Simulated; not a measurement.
# Pt4As8, PBE: a self-consistent calculation at fixed positions

Program: an electronic-structure code (development build), plane waves with its own PAW datasets. The cell is strained, with displaced atoms. It was generated, and needn't be a real material.

## Input

Lengths are in Å, energies in eV and positions fractional. Keys for the starting density, mixing and convergence are left out.

```yaml
crystal:
  lattice:
    - [5.870599, -0.0618, -0.107395]
    - [-0.0618, 5.680037, -0.199904]
    - [-0.107395, -0.199904, 6.203349]
  atoms:
    - { symbol: Pt, position: [0.996376, 0.005126, 0.988896] }
    - { symbol: Pt, position: [0.503771, 0.99323, 0.503671] }
    - { symbol: Pt, position: [0.512955, 0.497753, 0.999008] }
    - { symbol: Pt, position: [0.005102, 0.49886, 0.493499] }
    - { symbol: As, position: [0.388111, 0.386211, 0.376119] }
    - { symbol: As, position: [0.111414, 0.61323, 0.882101] }
    - { symbol: As, position: [0.888571, 0.120546, 0.632234] }
    - { symbol: As, position: [0.60712, 0.877148, 0.123112] }
    - { symbol: As, position: [0.610177, 0.625766, 0.621183] }
    - { symbol: As, position: [0.888464, 0.375814, 0.115519] }
    - { symbol: As, position: [0.125409, 0.882756, 0.385111] }
    - { symbol: As, position: [0.382845, 0.13783, 0.886396] }
kpoints:
  mp_grid: { grid: [3, 3, 3], shift: [0.5, 0.5, 0.0] }
magnetization:
  spin_polarized: false
scf:
  occupations: { method: gaussian, width: 0.0129 }
  lower_state_search: "off"
hamiltonian:
  pseudopotentials: { kind: paw }
  xc: pbe
basis:
  ecutwfc: 420
```

## Result

- Free energy: -88944.8353 eV per cell, -7412.0696 eV per atom (its zero depends on the PAW datasets)
- Energy extrapolated to zero smearing: -88944.8353 eV per cell
- Valence electrons: 192
- k-points at the start of the run: 14
- Spin: not polarised

Electrons near each atom are the smooth valence density's integral over a sphere (radii in Å: Pt 1.40, As 1.40). The spheres may overlap, only waves up to 11 Å⁻¹ are summed, and the values aren't ionic charges.

| Atom | Electrons |
|---|---|
| Pt 1 | 17.38 |
| Pt 2 | 17.39 |
| Pt 3 | 17.52 |
| Pt 4 | 17.30 |
| As 5 | 14.32 |
| As 6 | 14.33 |
| As 7 | 14.39 |
| As 8 | 14.39 |
| As 9 | 14.38 |
| As 10 | 14.51 |
| As 11 | 14.34 |
| As 12 | 14.48 |

Long-wave Fourier components of the smooth valence density, as its integral over the cell times exp(-iG·r), in electrons:

| h k l | d, Å | Re | Im |
|---|---|---|---|
| 0 0 1 | 6.189 | 1.27 | 1.36 |
| 1 0 0 | 5.867 | -0.67 | -0.09 |
| 0 1 0 | 5.670 | -1.24 | -1.14 |
| 1 0 -1 | 4.338 | 2.13 | -0.01 |
| 0 1 -1 | 4.330 | -2.05 | -5.15 |
| 1 0 1 | 4.182 | -0.37 | 4.09 |
| 1 -1 0 | 4.125 | 0.67 | 2.54 |
| 0 1 1 | 4.046 | -0.11 | -2.13 |
| 1 1 0 | 4.030 | -0.01 | -2.05 |
| 1 1 -1 | 3.497 | 14.4 | -1.34 |
| 1 -1 1 | 3.470 | 14.1 | 1.05 |
| 1 -1 -1 | 3.396 | 15.2 | -4.05 |
| 1 1 1 | 3.269 | 11.3 | 1.57 |
| 0 0 2 | 3.095 | 49.4 | 2.00 |

This state isn't known to be the ground state.
